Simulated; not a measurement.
# W2Cr2O8, PBE +U: a self-consistent calculation at fixed positions

Program: an electronic-structure code (development build), plane waves with its own PAW datasets. The cell is a known structure type with other elements put in, at an estimated volume. It was generated, and needn't be a real material.

## Input

Lengths are in Å, energies in eV and positions fractional. Keys for the starting density, mixing and convergence are left out.

```yaml
crystal:
  lattice:
    - [-3.38711815, 3.38711815, 2.97562154]
    - [3.38711815, -3.38711815, 2.97562154]
    - [3.38711815, 3.38711815, -2.97562154]
  atoms:
    - { symbol: W, position: [0.0, 0.0, 0.0], spin: 1.0 }
    - { symbol: W, position: [0.75, 0.25, 0.5], spin: 1.0 }
    - { symbol: Cr, position: [0.5, 0.5, 0.0], spin: 3.0 }
    - { symbol: Cr, position: [0.25, 0.75, 0.5], spin: 3.0 }
    - { symbol: O, position: [0.514, 0.332, 0.182] }
    - { symbol: O, position: [0.082, 0.4, 0.318] }
    - { symbol: O, position: [0.15, 0.332, 0.818] }
    - { symbol: O, position: [0.082, 0.764, 0.682] }
    - { symbol: O, position: [0.236, 0.918, 0.318] }
    - { symbol: O, position: [0.668, 0.486, 0.818] }
    - { symbol: O, position: [0.6, 0.918, 0.682] }
    - { symbol: O, position: [0.668, 0.85, 0.182] }
kpoints:
  mp_grid: { grid: [4, 4, 4], shift: [0.5, 0.5, 0.5] }
magnetization:
  spin_polarized: true
scf:
  occupations: { method: fermi_dirac }
hamiltonian:
  pseudopotentials: { kind: paw }
  xc: pbe
  hubbard:
    projectors: all-electron-ortho-atomic
    sites:
      - { species: Cr, l: d, u_eff: 3.88 }
      - { species: O, l: p, u_eff: 2.79 }
total_charge: 1
basis:
  ecutwfc: 420
```

## Result

- Free energy: -32050.1479 eV per cell, -2670.8457 eV per atom (its zero depends on the PAW datasets)
- Energy extrapolated to zero smearing: -32050.0715 eV per cell
- Valence electrons: 103
- k-points at the start of the run: 11
- Spin: collinear
- Total spin moment of the cell: about 1.0 μB

Electrons near each atom are the smooth valence density's integral over a sphere (radii in Å: W 1.40, Cr 1.40, O 0.95). The spheres may overlap, only waves up to 11 Å⁻¹ are summed, and the values aren't ionic charges. The spin moments are the program's own, from other spheres that don't overlap.

| Atom | Electrons | Spin moment, μB |
|---|---|---|
| W 1 | 11.81 | -0.68 |
| W 2 | 11.81 | -0.68 |
| Cr 3 | 17.91 | 1.15 |
| Cr 4 | 17.91 | 1.15 |
| O 5 | 5.87 | 0.00 |
| O 6 | 5.87 | 0.00 |
| O 7 | 5.87 | 0.00 |
| O 8 | 5.87 | 0.00 |
| O 9 | 5.87 | 0.00 |
| O 10 | 5.87 | 0.00 |
| O 11 | 5.87 | 0.00 |
| O 12 | 5.87 | 0.00 |

Long-wave Fourier components of the smooth valence density, as its integral over the cell times exp(-iG·r), in electrons:

| h k l | d, Å | Re | Im |
|---|---|---|---|
| 0 1 0 | 4.471 | -3.33 | 3.33 |
| 0 1 -1 | 4.471 | -3.33 | -3.33 |
| 1 0 0 | 4.471 | -3.33 | -3.33 |
| 1 0 -1 | 4.471 | -3.33 | 3.33 |
| 1 -1 1 | 3.387 | 42.0 | 0.00 |
| 1 -1 -1 | 3.387 | 42.0 | 0.00 |
| 0 1 1 | 2.700 | -9.10 | -9.10 |
| 0 1 -2 | 2.700 | -9.10 | 9.10 |
| 1 0 1 | 2.700 | -9.10 | 9.10 |
| 1 0 -2 | 2.700 | -9.10 | -9.10 |
| 1 -2 0 | 2.700 | -9.10 | 9.10 |
| 1 -2 1 | 2.700 | -9.10 | -9.10 |
| 2 -1 0 | 2.700 | -9.10 | 9.10 |
| 2 -1 -1 | 2.700 | -9.10 | -9.10 |

This state isn't known to be the ground state.
